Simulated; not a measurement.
# ZnCl2, a composed functional: a self-consistent calculation at fixed positions

Program: an electronic-structure code (development build), plane waves with its own PAW datasets. The cell is a known structure type with other elements put in, then strained and with its atoms displaced. It was generated, and needn't be a real material.

## Input

Lengths are in Å, energies in eV and positions fractional. Keys for the starting density, mixing and convergence are left out.

```yaml
crystal:
  lattice:
    - [3.729121, 0.080751, -0.001981]
    - [-1.794628, 3.291863, -0.010212]
    - [-0.049776, -2.242091, 5.95636]
  atoms:
    - { symbol: Zn, position: [0.023494, 0.020015, 0.053335] }
    - { symbol: Cl, position: [0.173266, 0.429381, 0.738178] }
    - { symbol: Cl, position: [0.840092, 0.546139, 0.221041] }
kpoints:
  mp_grid: { grid: [4, 4, 2], shift: [0, 0, 0] }
magnetization:
  spin_polarized: false
scf:
  occupations: { method: fermi_dirac }
hamiltonian:
  pseudopotentials: { kind: paw }
  xc:
    exchange: pbe
    correlation: pbe
    exx: { coeff: 0.357, omega: 0.169 }
basis:
  ecutwfc: 420
```

## Result

The hybrid ran on the mesh above. Its free energy and density were then corrected to a 6×6×3 mesh, by adding the change that a PBE run showed between the two meshes.

- Free energy: -5482.6803 eV per cell, -1827.5601 eV per atom (its zero depends on the PAW datasets)
- Valence electrons: 26
- k-points at the start of the run: 20
- Spin: not polarised

Electrons near each atom are the smooth valence density's integral over a sphere (radii in Å: Zn 1.40, Cl 1.28). The spheres may overlap, only waves up to 11 Å⁻¹ are summed, and the values aren't ionic charges.

| Atom | Electrons |
|---|---|
| Zn 1 | 10.97 |
| Cl 2 | 6.16 |
| Cl 3 | 6.30 |

Long-wave Fourier components of the smooth valence density, as its integral over the cell times exp(-iG·r), in electrons:

| h k l | d, Å | Re | Im |
|---|---|---|---|
| 0 0 1 | 5.949 | 10.6 | -3.16 |
| 0 1 -1 | 3.277 | 5.23 | 2.00 |
| 1 0 0 | 3.255 | 12.5 | -1.46 |
| 1 -1 0 | 3.143 | 7.34 | -0.04 |
| 0 1 0 | 3.113 | 1.50 | -1.59 |
| 1 0 -1 | 3.110 | 2.32 | 2.65 |
| 1 -1 1 | 3.010 | 0.80 | -3.01 |
| 0 0 2 | 2.974 | -0.10 | -6.96 |
| 0 1 -2 | 2.677 | 11.8 | 3.18 |
| 1 0 1 | 2.655 | 12.1 | -3.27 |
| 1 -1 -1 | 2.594 | 12.5 | 1.11 |
| 1 0 -2 | 2.433 | 3.62 | 4.61 |
| 0 1 1 | 2.427 | 8.02 | -3.02 |
| 1 -1 2 | 2.383 | 5.78 | -4.68 |

This state isn't known to be the ground state.
